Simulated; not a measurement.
# Li4Be2Si2O8, PBE: a self-consistent calculation at fixed positions

Program: an electronic-structure code (development build), plane waves with its own PAW datasets. The cell is strained, with displaced atoms. It was generated, and needn't be a real material.

## Input

Lengths are in Å, energies in eV and positions fractional. Keys for the starting density, mixing and convergence are left out.

```yaml
crystal:
  lattice:
    - [4.69177, 0.002897, 0.003878]
    - [0.003064, 4.971199, 0.004733]
    - [-0.03032, 0.00584, 6.144365]
  atoms:
    - { symbol: Li, position: [0.996581, 0.156485, 0.563282] }
    - { symbol: Li, position: [0.494014, 0.83693, 0.056093] }
    - { symbol: Li, position: [0.505609, 0.327026, 0.739923] }
    - { symbol: Li, position: [0.002417, 0.669557, 0.234971] }
    - { symbol: Be, position: [0.520984, 0.327229, 0.244514] }
    - { symbol: Be, position: [0.014038, 0.666767, 0.744497] }
    - { symbol: Si, position: [0.000984, 0.171402, 0.003927] }
    - { symbol: Si, position: [0.501363, 0.834519, 0.496827] }
    - { symbol: O, position: [0.357673, 0.161511, 0.056052] }
    - { symbol: O, position: [0.859745, 0.839784, 0.547343] }
    - { symbol: O, position: [0.419278, 0.150762, 0.451425] }
    - { symbol: O, position: [0.923395, 0.848133, 0.94939] }
    - { symbol: O, position: [0.421991, 0.645399, 0.237201] }
    - { symbol: O, position: [0.915624, 0.359646, 0.735363] }
    - { symbol: O, position: [0.844621, 0.349854, 0.202584] }
    - { symbol: O, position: [0.346519, 0.656939, 0.702372] }
kpoints:
  mp_grid: { grid: [4, 4, 3], shift: [0.0, 0.0, 0.0] }
magnetization:
  spin_polarized: false
scf:
  occupations: { method: fermi_dirac }
  lower_state_search: "off"
hamiltonian:
  pseudopotentials: { kind: paw }
  xc: pbe
basis:
  ecutwfc: 420
```

## Result

- Free energy: -6833.0462 eV per cell, -427.0654 eV per atom (its zero depends on the PAW datasets)
- Energy extrapolated to zero smearing: -6833.0462 eV per cell
- Valence electrons: 72
- k-points at the start of the run: 26
- Spin: not polarised

Electrons near each atom are the smooth valence density's integral over a sphere (radii in Å: Li 1.40, Be 1.31, Si 1.40, O 0.95). The spheres may overlap, only waves up to 11 Å⁻¹ are summed, and the values aren't ionic charges.

| Atom | Electrons |
|---|---|
| Li 1 | 5.49 |
| Li 2 | 5.43 |
| Li 3 | 3.76 |
| Li 4 | 3.87 |
| Be 5 | 4.94 |
| Be 6 | 4.88 |
| Si 7 | 5.68 |
| Si 8 | 5.83 |
| O 9 | 5.88 |
| O 10 | 5.88 |
| O 11 | 5.89 |
| O 12 | 5.86 |
| O 13 | 5.84 |
| O 14 | 5.84 |
| O 15 | 5.89 |
| O 16 | 5.86 |

Long-wave Fourier components of the smooth valence density, as the integral over the cell of the density times exp(-iG·r), in electrons:

| h k l | d, Å | Re | Im |
|---|---|---|---|
| 0 0 1 | 6.144 | -0.10 | -0.23 |
| 0 1 0 | 4.971 | 0.46 | 0.24 |
| 1 0 0 | 4.692 | -0.04 | 0.11 |
| 0 1 1 | 3.868 | -2.09 | -1.23 |
| 0 1 -1 | 3.861 | 1.56 | -1.21 |
| 1 0 -1 | 3.736 | 3.65 | -8.14 |
| 1 0 1 | 3.722 | 1.67 | 6.10 |
| 1 1 0 | 3.414 | 0.38 | -0.34 |
| 1 -1 0 | 3.410 | -0.56 | -0.55 |
| 0 0 2 | 3.072 | -2.03 | -10.4 |
| 1 -1 -1 | 2.987 | 3.27 | -4.37 |
| 1 1 -1 | 2.986 | 3.39 | -5.02 |
| 1 1 1 | 2.982 | -3.32 | 0.29 |
| 1 -1 1 | 2.976 | -3.47 | -0.34 |

This state isn't known to be the ground state.
